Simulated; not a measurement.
# I2Ba2H2, Hartree-Fock: a self-consistent calculation at fixed positions

Program: an electronic-structure code (development build), plane waves with its own PAW datasets. The cell is strained, with displaced atoms. It was generated, and needn't be a real material.

## Input

Lengths are in Å, energies in eV and positions fractional. Keys for the starting density, mixing and convergence are left out.

```yaml
crystal:
  lattice:
    - [4.6774, -0.084515, 0.100818]
    - [-0.084515, 4.65516, 0.044198]
    - [0.165721, 0.07265, 7.490902]
  atoms:
    - { symbol: I, position: [0.240319, 0.266983, 0.65722] }
    - { symbol: I, position: [0.730886, 0.758541, 0.352748] }
    - { symbol: Ba, position: [0.252007, 0.269154, 0.167691] }
    - { symbol: Ba, position: [0.765068, 0.757842, 0.818848] }
    - { symbol: H, position: [0.742673, 0.243344, 0.002841] }
    - { symbol: H, position: [0.245594, 0.728904, 0.001557] }
kpoints:
  mp_grid: { grid: [2, 2, 1], shift: [0, 0, 0] }
magnetization:
  spin_polarized: false
scf:
  occupations: { method: fermi_dirac, width: 0.0929 }
hamiltonian:
  pseudopotentials: { kind: paw }
  xc: hf
basis:
  ecutwfc: 420
```

## Result

The hybrid ran on the mesh above. Its free energy and density were then corrected to a 4×4×3 mesh, by adding the change that a PBE run showed between the two meshes.

- Free energy: -26704.7990 eV per cell, -4450.7998 eV per atom (its zero depends on the PAW datasets)
- Valence electrons: 56
- k-points at the start of the run: 4
- Spin: not polarised

Electrons near each atom are the smooth valence density's integral over a sphere (radii in Å: I 1.40, Ba 1.40, H 0.66). The spheres may overlap, only waves up to 11 Å⁻¹ are summed, and the values aren't ionic charges.

| Atom | Electrons |
|---|---|
| I 1 | 15.22 |
| I 2 | 15.21 |
| Ba 3 | 7.30 |
| Ba 4 | 7.30 |
| H 5 | 0.68 |
| H 6 | 0.69 |

Long-wave Fourier components of the smooth valence density, as its integral over the cell times exp(-iG·r), in electrons:

| h k l | d, Å | Re | Im |
|---|---|---|---|
| 0 0 1 | 7.484 | -8.42 | 0.83 |
| 1 0 0 | 4.672 | -0.31 | -0.10 |
| 0 1 0 | 4.652 | -1.22 | 0.08 |
| 1 0 1 | 4.044 | 11.9 | 1.34 |
| 0 1 1 | 3.988 | 11.3 | -1.94 |
| 0 1 -1 | 3.916 | -11.2 | -0.15 |
| 1 0 -1 | 3.887 | -10.6 | -3.27 |
| 0 0 2 | 3.742 | -11.6 | 0.00 |
| 1 -1 0 | 3.359 | 28.2 | 4.12 |
| 1 1 0 | 3.237 | -27.4 | 1.05 |
| 1 -1 1 | 3.084 | -9.89 | -1.26 |
| 1 -1 -1 | 3.045 | -10.7 | -2.35 |
| 1 1 1 | 3.021 | 9.40 | 0.27 |
| 1 0 2 | 2.986 | -24.5 | -0.70 |

This state isn't known to be the ground state.
